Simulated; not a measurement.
# Ca2Mg3As4, r2SCAN: a self-consistent calculation at fixed positions

Program: an electronic-structure code (development build), plane waves with its own PAW datasets. The cell is a crystal's, with a point defect. It was generated, and needn't be a real material.

## Input

Lengths are in Å, energies in eV and positions fractional. Keys for the starting density, mixing and convergence are left out.

```yaml
crystal:
  lattice:
    - [6.768748, 3.844071, 0.056685]
    - [-2.215544, 3.773568, -0.013612]
    - [2.334345, 3.816336, 7.098374]
  atoms:
    - { symbol: Ca, position: [0.036894, 0.074091, 0.976431] }
    - { symbol: Ca, position: [0.530107, 0.509947, 0.99157] }
    - { symbol: Mg, position: [0.859015, 0.224561, 0.618307] }
    - { symbol: Mg, position: [0.147595, 0.75859, 0.382853] }
    - { symbol: Mg, position: [0.658971, 0.333008, 0.346338] }
    - { symbol: As, position: [0.061575, 0.327859, 0.237015] }
    - { symbol: As, position: [0.543126, 0.85652, 0.231895] }
    - { symbol: As, position: [0.467298, 0.058816, 0.767284] }
    - { symbol: As, position: [0.978341, 0.621553, 0.760598] }
kpoints:
  mp_grid: { grid: [3, 4, 3], shift: [0.0, 0.0, 0.0] }
magnetization:
  spin_polarized: false
scf:
  occupations: { method: fermi_dirac }
  lower_state_search: "off"
hamiltonian:
  pseudopotentials: { kind: paw }
  xc: r2scan
basis:
  ecutwfc: 500
```

## Result

- Free energy: -28887.6558 eV per cell, -3209.7395 eV per atom (its zero depends on the PAW datasets)
- Energy extrapolated to zero smearing: -28887.5644 eV per cell
- Valence electrons: 110
- k-points at the start of the run: 19
- Spin: not polarised

Electrons near each atom are the smooth valence density's integral over a sphere (radii in Å: Ca 1.40, Mg 1.40, As 1.40). The spheres may overlap, only waves up to 11 Å⁻¹ are summed, and the values aren't ionic charges.

| Atom | Electrons |
|---|---|
| Ca 1 | 8.42 |
| Ca 2 | 8.44 |
| Mg 3 | 8.91 |
| Mg 4 | 8.92 |
| Mg 5 | 8.80 |
| As 6 | 14.18 |
| As 7 | 14.11 |
| As 8 | 13.94 |
| As 9 | 14.09 |

Long-wave Fourier components of the smooth valence density, as its integral over the cell times exp(-iG·r), in electrons:

| h k l | d, Å | Re | Im |
|---|---|---|---|
| 0 0 1 | 7.076 | 3.68 | -5.64 |
| 1 0 1 | 6.863 | -10.4 | 1.12 |
| 1 0 0 | 6.777 | 5.81 | 4.53 |
| 0 1 0 | 4.187 | 1.30 | -6.72 |
| 0 1 1 | 4.173 | 1.43 | 6.50 |
| 1 0 2 | 4.061 | 8.78 | -3.73 |
| 1 0 -1 | 4.008 | -2.52 | -8.91 |
| 2 0 1 | 3.891 | -17.0 | 5.63 |
| 1 -1 0 | 3.837 | -24.4 | 1.66 |
| 1 1 1 | 3.791 | -22.7 | -14.7 |
| 0 0 2 | 3.538 | -32.9 | 9.04 |
| 2 0 2 | 3.431 | -7.56 | 2.22 |
| 1 -1 1 | 3.391 | 42.4 | -1.44 |
| 2 0 0 | 3.389 | 42.3 | -17.6 |

This state isn't known to be the ground state.
